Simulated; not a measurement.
# V4Cl4O4, a composed functional +U: a self-consistent calculation at fixed positions

Program: an electronic-structure code (development build), plane waves with its own PAW datasets. The cell is a slab in vacuum. It was generated, and needn't be a real material.

## Input

Lengths are in Å, energies in eV and positions fractional. Keys for the starting density, mixing and convergence are left out.

```yaml
crystal:
  lattice:
    - [3.266259, 0.0, 0.0]
    - [0.139014, -3.783048, 0.0]
    - [0.0, 0.0, 24.00687]
  atoms:
    - { symbol: V, position: [0.567649, 0.98992, 0.040174] }
    - { symbol: V, position: [0.501722, 0.070508, 0.363603] }
    - { symbol: V, position: [0.014836, 0.572938, 0.282307] }
    - { symbol: V, position: [0.993122, 0.648872, 0.616053] }
    - { symbol: Cl, position: [0.919002, 0.023552, 0.112785] }
    - { symbol: Cl, position: [0.953144, 0.099677, 0.435116] }
    - { symbol: Cl, position: [0.472055, 0.558977, 0.217056] }
    - { symbol: Cl, position: [0.52038, 0.641681, 0.56212] }
    - { symbol: O, position: [0.952607, 0.070089, 0.316454] }
    - { symbol: O, position: [0.977199, 0.146834, 0.633295] }
    - { symbol: O, position: [0.505932, 0.524296, 0.013076] }
    - { symbol: O, position: [0.443184, 0.512526, 0.343939] }
kpoints:
  mp_grid: { grid: [6, 5, 1], shift: [0.5, 0.5, 0.0] }
magnetization:
  spin_polarized: false
scf:
  occupations: { method: gaussian, width: 0.0225 }
  lower_state_search: "off"
hamiltonian:
  pseudopotentials: { kind: paw }
  xc: { exchange: slater, correlation: vwn5 }
  hubbard:
    projectors: all-electron-ortho-atomic
    sites: [{ species: V, l: d, u: 4.46, j: 0.69 }]
basis:
  ecutwfc: 420
```

## Result

- Free energy: -17829.8807 eV per cell, -1485.8234 eV per atom (its zero depends on the PAW datasets)
- Energy extrapolated to zero smearing: -17829.8805 eV per cell
- Valence electrons: 104
- k-points at the start of the run: 15
- Spin: not polarised

Electrons near each atom are the smooth valence density's integral over a sphere (radii in Å: V 1.40, Cl 1.28, O 0.95). The spheres may overlap, only waves up to 11 Å⁻¹ are summed, and the values aren't ionic charges.

| Atom | Electrons |
|---|---|
| V 1 | 12.30 |
| V 2 | 13.16 |
| V 3 | 12.50 |
| V 4 | 12.94 |
| Cl 5 | 6.28 |
| Cl 6 | 6.24 |
| Cl 7 | 6.33 |
| Cl 8 | 6.52 |
| O 9 | 5.75 |
| O 10 | 5.59 |
| O 11 | 5.53 |
| O 12 | 5.75 |

Eigenvalues of the Hubbard occupation matrices (for one spin):

- V 1 3d: 0.10 0.20 0.23 0.28 0.92
- V 2 3d: 0.16 0.21 0.28 0.32 0.74
- V 3 3d: 0.12 0.16 0.22 0.55 0.74
- V 4 3d: 0.16 0.19 0.22 0.33 0.92

Long-wave Fourier components of the smooth valence density, as its integral over the cell times exp(-iG·r), in electrons:

| h k l | d, Å | Re | Im |
|---|---|---|---|
| 0 0 1 | 24.007 | -18.0 | -34.8 |
| 0 0 2 | 12.003 | 2.34 | -7.33 |
| 0 0 3 | 8.002 | 42.2 | 7.22 |
| 0 0 4 | 6.002 | -14.7 | -31.0 |
| 0 0 5 | 4.801 | 13.8 | -10.4 |
| 0 0 6 | 4.001 | 2.07 | 2.79 |
| 0 1 0 | 3.783 | 2.41 | 5.16 |
| 0 1 1 | 3.737 | 1.44 | -2.85 |
| 0 1 -1 | 3.737 | 8.57 | 2.69 |
| 0 1 2 | 3.608 | 23.8 | 4.10 |
| 0 1 -2 | 3.608 | 0.67 | -4.55 |
| 0 0 7 | 3.430 | -3.47 | -20.2 |
| 0 1 3 | 3.420 | -11.9 | -29.8 |
| 0 1 -3 | 3.420 | 17.4 | 27.0 |

This state isn't known to be the ground state.
